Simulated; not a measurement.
# AgMgAs, r2SCAN: a self-consistent calculation at fixed positions

Program: an electronic-structure code (development build), plane waves with its own PAW datasets. The cell matches entry 1509198 of the Crystallography Open Database, at 0.994 times its volume per atom.

## Input

Lengths are in Å, energies in eV and positions fractional. Keys for the starting density, mixing and convergence are left out.

```yaml
crystal:
  lattice:
    - [0.0, 3.11355, 3.11355]
    - [3.11355, 0.0, 3.11355]
    - [3.11355, 3.11355, 0.0]
  atoms:
    - { symbol: Ag, position: [0.25, 0.25, 0.25] }
    - { symbol: Mg, position: [0.0, 0.0, 0.0] }
    - { symbol: As, position: [0.5, 0.5, 0.5] }
kpoints:
  mp_grid: { grid: [5, 5, 5], shift: [0.0, 0.0, 0.0] }
magnetization:
  spin_polarized: false
scf:
  occupations: { method: fermi_dirac, width: 0.0113 }
  lower_state_search: "off"
hamiltonian:
  pseudopotentials: { kind: paw }
  xc: r2scan
basis:
  ecutwfc: 500
```

## Result

- Free energy: -14395.6553 eV per cell, -4798.5518 eV per atom (its zero depends on the PAW datasets)
- Energy extrapolated to zero smearing: -14395.6548 eV per cell
- Valence electrons: 44
- k-points at the start of the run: 10
- Spin: not polarised

Electrons near each atom are the smooth valence density's integral over a sphere (radii in Å: Ag 1.40, Mg 1.40, As 1.40). The spheres may overlap, only waves up to 11 Å⁻¹ are summed, and the values aren't ionic charges.

| Atom | Electrons |
|---|---|
| Ag 1 | 18.25 |
| Mg 2 | 8.88 |
| As 3 | 14.10 |

Long-wave Fourier components of the smooth valence density, as its integral over the cell times exp(-iG·r), in electrons:

| h k l | d, Å | Re | Im |
|---|---|---|---|
| 0 0 1 | 3.595 | -3.66 | -14.2 |
| 0 1 0 | 3.595 | -3.66 | -14.2 |
| 1 0 0 | 3.595 | -3.66 | -14.2 |
| 1 1 1 | 3.595 | -3.66 | 14.2 |
| 0 1 1 | 3.114 | 4.50 | 0.00 |
| 1 0 1 | 3.114 | 4.50 | 0.00 |
| 1 1 0 | 3.114 | 4.50 | 0.00 |
| 0 1 -1 | 2.202 | 23.3 | 0.00 |
| 1 0 -1 | 2.202 | 23.3 | 0.00 |
| 1 1 2 | 2.202 | 23.3 | 0.00 |
| 1 2 1 | 2.202 | 23.3 | 0.00 |
| 1 -1 0 | 2.202 | 23.3 | 0.00 |
| 2 1 1 | 2.202 | 23.3 | 0.00 |
| 0 1 2 | 1.877 | -1.11 | 7.55 |

This state isn't known to be the ground state.
